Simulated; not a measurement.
# N2Br2H8, PBE: a self-consistent calculation at fixed positions

Program: an electronic-structure code (development build), plane waves with its own PAW datasets. The cell matches entry 1008129 of the Crystallography Open Database, at 1.004 times its volume per atom.

## Input

Lengths are in Å, energies in eV and positions fractional. Keys for the starting density, mixing and convergence are left out.

```yaml
crystal:
  lattice:
    - [5.833219, 0.0, 0.0]
    - [0.0, 5.833219, 0.0]
    - [0.0, 0.0, 4.141125]
  atoms:
    - { symbol: "N", position: [0.0, 0.0, 0.0] }
    - { symbol: "N", position: [0.5, 0.5, 0.0] }
    - { symbol: Br, position: [0.0, 0.5, 0.47] }
    - { symbol: Br, position: [0.5, 0.0, 0.53] }
    - { symbol: H, position: [0.0, 0.147, 0.147] }
    - { symbol: H, position: [0.353, 0.5, 0.147] }
    - { symbol: H, position: [0.0, 0.853, 0.147] }
    - { symbol: H, position: [0.647, 0.5, 0.147] }
    - { symbol: H, position: [0.5, 0.353, 0.853] }
    - { symbol: H, position: [0.853, 0.0, 0.853] }
    - { symbol: H, position: [0.5, 0.647, 0.853] }
    - { symbol: H, position: [0.147, 0.0, 0.853] }
kpoints:
  mp_grid: { grid: [3, 3, 4], shift: [0.0, 0.0, 0.5] }
magnetization:
  spin_polarized: false
scf:
  occupations: { method: fermi_dirac }
  lower_state_search: "off"
hamiltonian:
  pseudopotentials: { kind: paw }
  xc: pbe
basis:
  ecutwfc: 420
```

## Result

- Free energy: -6467.7738 eV per cell, -538.9811 eV per atom (its zero depends on the PAW datasets)
- Energy extrapolated to zero smearing: -6467.7738 eV per cell
- Valence electrons: 32
- k-points at the start of the run: 6
- Spin: not polarised

Electrons near each atom are the smooth valence density's integral over a sphere (radii in Å: N 1.02, Br 1.40, H 0.66). The spheres may overlap, only waves up to 11 Å⁻¹ are summed, and the values aren't ionic charges.

| Atom | Electrons |
|---|---|
| N 1 | 5.57 |
| N 2 | 5.57 |
| Br 3 | 6.08 |
| Br 4 | 6.08 |
| H 5 | 0.88 |
| H 6 | 0.88 |
| H 7 | 0.88 |
| H 8 | 0.88 |
| H 9 | 0.88 |
| H 10 | 0.88 |
| H 11 | 0.88 |
| H 12 | 0.88 |

Long-wave Fourier components of the smooth valence density, as its integral over the cell times exp(-iG·r), in electrons:

| h k l | d, Å | Re | Im |
|---|---|---|---|
| 0 0 1 | 4.141 | 2.56 | 0.00 |
| 1 1 0 | 4.125 | 2.39 | 0.00 |
| 1 -1 0 | 4.125 | 2.39 | 0.00 |
| 0 1 1 | 3.377 | 0.00 | 2.07 |
| 0 1 -1 | 3.377 | 0.00 | -2.07 |
| 1 0 1 | 3.377 | 0.00 | -2.07 |
| 1 0 -1 | 3.377 | 0.00 | 2.07 |
| 1 1 1 | 2.922 | 13.7 | 0.00 |
| 1 1 -1 | 2.922 | 13.7 | 0.00 |
| 1 -1 1 | 2.922 | 13.7 | 0.00 |
| 1 -1 -1 | 2.922 | 13.7 | 0.00 |
| 0 2 0 | 2.917 | 13.8 | 0.00 |
| 2 0 0 | 2.917 | 13.8 | 0.00 |
| 0 2 1 | 2.385 | 3.29 | 0.00 |

This state isn't known to be the ground state.
